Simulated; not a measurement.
# Sr2P2Ag2, PBE: a self-consistent calculation at fixed positions

Program: an electronic-structure code (development build), plane waves with its own PAW datasets. The cell is a known structure type with other elements put in, at an estimated volume. It was generated, and needn't be a real material.

## Input

Lengths are in Å, energies in eV and positions fractional. Keys for the starting density, mixing and convergence are left out.

```yaml
crystal:
  lattice:
    - [2.176608, 3.769995, 0.0]
    - [-2.176608, 3.769995, 0.0]
    - [0.0, 0.0, 8.547639]
  atoms:
    - { symbol: Sr, position: [0.0, 0.0, 0.0] }
    - { symbol: Sr, position: [0.0, 0.0, 0.5] }
    - { symbol: P, position: [0.3333, 0.3334, 0.25] }
    - { symbol: P, position: [0.6666, 0.6667, 0.75] }
    - { symbol: Ag, position: [0.3333, 0.3334, 0.75] }
    - { symbol: Ag, position: [0.6666, 0.6667, 0.25] }
kpoints:
  mp_grid: { grid: [5, 5, 2], shift: [0.0, 0.0, 0.0] }
magnetization:
  spin_polarized: false
scf:
  occupations: { method: cold, width: 0.0148 }
  lower_state_search: "off"
hamiltonian:
  pseudopotentials: { kind: paw }
  xc: pbe
basis:
  ecutwfc: 420
```

## Result

- Free energy: -23785.4979 eV per cell, -3964.2497 eV per atom (its zero depends on the PAW datasets)
- Energy extrapolated to zero smearing: -23785.4979 eV per cell
- Valence electrons: 68
- k-points at the start of the run: 18
- Spin: not polarised

Electrons near each atom are the smooth valence density's integral over a sphere (radii in Å: Sr 1.40, P 1.39, Ag 1.40). The spheres may overlap, only waves up to 11 Å⁻¹ are summed, and the values aren't ionic charges.

| Atom | Electrons |
|---|---|
| Sr 1 | 8.03 |
| Sr 2 | 8.03 |
| P 3 | 4.56 |
| P 4 | 4.56 |
| Ag 5 | 18.23 |
| Ag 6 | 18.23 |

Long-wave Fourier components of the smooth valence density, as its integral over the cell times exp(-iG·r), in electrons:

| h k l | d, Å | Re | Im |
|---|---|---|---|
| 0 0 2 | 4.274 | -24.1 | 0.00 |
| 0 1 0 | 3.770 | -5.58 | 0.01 |
| 1 0 0 | 3.770 | -5.58 | -0.01 |
| 1 1 0 | 3.770 | -5.56 | 0.00 |
| 0 1 1 | 3.449 | 19.8 | -0.01 |
| 0 1 -1 | 3.449 | -19.8 | 0.01 |
| 1 0 1 | 3.449 | 19.8 | 0.01 |
| 1 0 -1 | 3.449 | -19.8 | -0.01 |
| 1 1 1 | 3.449 | -19.8 | 0.00 |
| 1 1 -1 | 3.449 | 19.8 | 0.00 |
| 0 1 2 | 2.827 | 22.2 | 0.00 |
| 0 1 -2 | 2.827 | 22.2 | 0.00 |
| 1 0 2 | 2.827 | 22.2 | 0.00 |
| 1 0 -2 | 2.827 | 22.2 | 0.00 |

This state isn't known to be the ground state.
